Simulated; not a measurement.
# Ba2CaTeO6, r2SCAN: a self-consistent calculation at fixed positions

Program: an electronic-structure code (development build), plane waves with its own PAW datasets. The cell is strained, with displaced atoms. It was generated, and needn't be a real material.

## Input

Lengths are in Å, energies in eV and positions fractional. Keys for the starting density, mixing and convergence are left out.

```yaml
crystal:
  lattice:
    - [0.061421, 4.232449, 4.185375]
    - [4.244249, 0.046321, 4.200475]
    - [4.267119, 4.270419, 0.023451]
  atoms:
    - { symbol: Ba, position: [0.222472, 0.23831, 0.229224] }
    - { symbol: Ba, position: [0.791842, 0.766316, 0.704176] }
    - { symbol: Ca, position: [0.99342, 0.95936, 0.038759] }
    - { symbol: Te, position: [0.512454, 0.519996, 0.47195] }
    - { symbol: O, position: [0.675002, 0.280276, 0.297224] }
    - { symbol: O, position: [0.27672, 0.692597, 0.293622] }
    - { symbol: O, position: [0.284035, 0.742001, 0.736209] }
    - { symbol: O, position: [0.730476, 0.265301, 0.695515] }
    - { symbol: O, position: [0.248011, 0.228941, 0.739222] }
    - { symbol: O, position: [0.706107, 0.7364, 0.295599] }
kpoints:
  mp_grid: { grid: [4, 4, 4], shift: [0.5, 0.0, 0.5] }
magnetization:
  spin_polarized: false
scf:
  occupations: { method: fermi_dirac }
  lower_state_search: "off"
hamiltonian:
  pseudopotentials: { kind: paw }
  xc: r2scan
basis:
  ecutwfc: 500
```

## Result

- Free energy: -24164.0053 eV per cell, -2416.4005 eV per atom (its zero depends on the PAW datasets)
- Energy extrapolated to zero smearing: -24164.0053 eV per cell
- Valence electrons: 82
- k-points at the start of the run: 32
- Spin: not polarised

Electrons near each atom are the smooth valence density's integral over a sphere (radii in Å: Ba 1.40, Ca 1.40, Te 1.40, O 0.95). The spheres may overlap, only waves up to 11 Å⁻¹ are summed, and the values aren't ionic charges.

| Atom | Electrons |
|---|---|
| Ba 1 | 7.35 |
| Ba 2 | 7.37 |
| Ca 3 | 8.78 |
| Te 4 | 16.11 |
| O 5 | 5.87 |
| O 6 | 5.90 |
| O 7 | 5.70 |
| O 8 | 5.79 |
| O 9 | 5.63 |
| O 10 | 5.97 |

Long-wave Fourier components of the smooth valence density, as its integral over the cell times exp(-iG·r), in electrons:

| h k l | d, Å | Re | Im |
|---|---|---|---|
| 1 1 1 | 4.913 | -8.82 | -0.05 |
| 0 0 1 | 4.877 | -13.1 | -3.61 |
| 0 1 0 | 4.842 | -7.23 | 3.04 |
| 1 0 0 | 4.819 | -8.62 | 0.36 |
| 1 0 1 | 4.228 | 19.3 | -1.61 |
| 0 1 1 | 4.224 | 18.7 | 2.06 |
| 1 1 0 | 4.181 | 18.2 | -0.54 |
| 1 1 2 | 3.018 | 13.2 | 2.92 |
| 1 2 1 | 2.985 | 11.6 | 2.45 |
| 2 1 1 | 2.975 | 11.9 | -2.70 |
| 0 1 -1 | 2.970 | 12.5 | -3.86 |
| 1 -1 0 | 2.959 | 13.7 | -0.95 |
| 1 0 -1 | 2.958 | 13.2 | -6.82 |
| 1 2 2 | 2.566 | 0.00 | -0.36 |

This state isn't known to be the ground state.
